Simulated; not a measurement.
# Cl6Br2SbI2, r2SCAN: a self-consistent calculation at fixed positions

Program: an electronic-structure code (development build), plane waves with its own PAW datasets. The cell is a crystal's, with a point defect. It was generated, and needn't be a real material.

## Input

Lengths are in Å, energies in eV and positions fractional. Keys for the starting density, mixing and convergence are left out.

```yaml
crystal:
  lattice:
    - [7.189258, -0.030437, -0.008234]
    - [1.091764, 7.135287, -0.002893]
    - [0.944234, 0.123254, 7.690935]
  atoms:
    - { symbol: Cl, position: [0.682395, 0.692332, 0.456549] }
    - { symbol: Cl, position: [0.307741, 0.282012, 0.554076] }
    - { symbol: Cl, position: [0.854932, 0.221893, 0.503762] }
    - { symbol: Cl, position: [0.142438, 0.760876, 0.49629] }
    - { symbol: Br, position: [0.488466, 0.210592, 0.904624] }
    - { symbol: Br, position: [0.518459, 0.749777, 0.087956] }
    - { symbol: Sb, position: [0.020922, 0.486775, 0.512333] }
    - { symbol: I, position: [0.690191, 0.226736, 0.177118] }
    - { symbol: I, position: [0.009677, 0.989162, 0.005033] }
    - { symbol: Cl, position: [0.093383, 0.459638, 0.17645] }
    - { symbol: Cl, position: [0.904253, 0.539145, 0.785802] }
kpoints:
  mp_grid: { grid: [3, 3, 3], shift: [0.5, 0.0, 0.0] }
magnetization:
  spin_polarized: false
scf:
  occupations: { method: fermi_dirac, width: 0.0933 }
  lower_state_search: "off"
hamiltonian:
  pseudopotentials: { kind: paw }
  xc: r2scan
basis:
  ecutwfc: 500
```

## Result

- Free energy: -33644.9643 eV per cell, -3058.6331 eV per atom (its zero depends on the PAW datasets)
- Energy extrapolated to zero smearing: -33644.8617 eV per cell
- Valence electrons: 105
- k-points at the start of the run: 14
- Spin: not polarised

Electrons near each atom are the smooth valence density's integral over a sphere (radii in Å: Cl 1.28, Br 1.40, Sb 1.40, I 1.40). The spheres may overlap, only waves up to 11 Å⁻¹ are summed, and the values aren't ionic charges.

| Atom | Electrons |
|---|---|
| Cl 1 | 6.07 |
| Cl 2 | 6.18 |
| Cl 3 | 6.19 |
| Cl 4 | 6.25 |
| Br 5 | 5.87 |
| Br 6 | 5.82 |
| Sb 7 | 13.18 |
| I 8 | 14.78 |
| I 9 | 14.89 |
| Cl 10 | 6.12 |
| Cl 11 | 6.29 |

Long-wave Fourier components of the smooth valence density, as its integral over the cell times exp(-iG·r), in electrons:

| h k l | d, Å | Re | Im |
|---|---|---|---|
| 0 0 1 | 7.692 | -1.26 | -12.1 |
| 0 1 0 | 7.139 | -8.28 | -14.8 |
| 1 0 0 | 7.062 | 23.8 | 11.6 |
| 1 0 1 | 5.535 | 0.38 | 11.1 |
| 1 1 0 | 5.427 | 1.94 | 6.79 |
| 0 1 1 | 5.276 | 20.2 | -6.93 |
| 0 1 -1 | 5.191 | 31.1 | -1.46 |
| 1 0 -1 | 4.923 | -17.0 | 0.83 |
| 1 -1 0 | 4.694 | -14.7 | -2.23 |
| 1 1 1 | 4.665 | 25.5 | -9.87 |
| 1 1 -1 | 4.235 | 20.1 | 14.8 |
| 1 -1 1 | 4.132 | 21.5 | 5.11 |
| 1 -1 -1 | 3.892 | 4.17 | -12.6 |
| 0 0 2 | 3.846 | 27.7 | -14.0 |

This state isn't known to be the ground state.
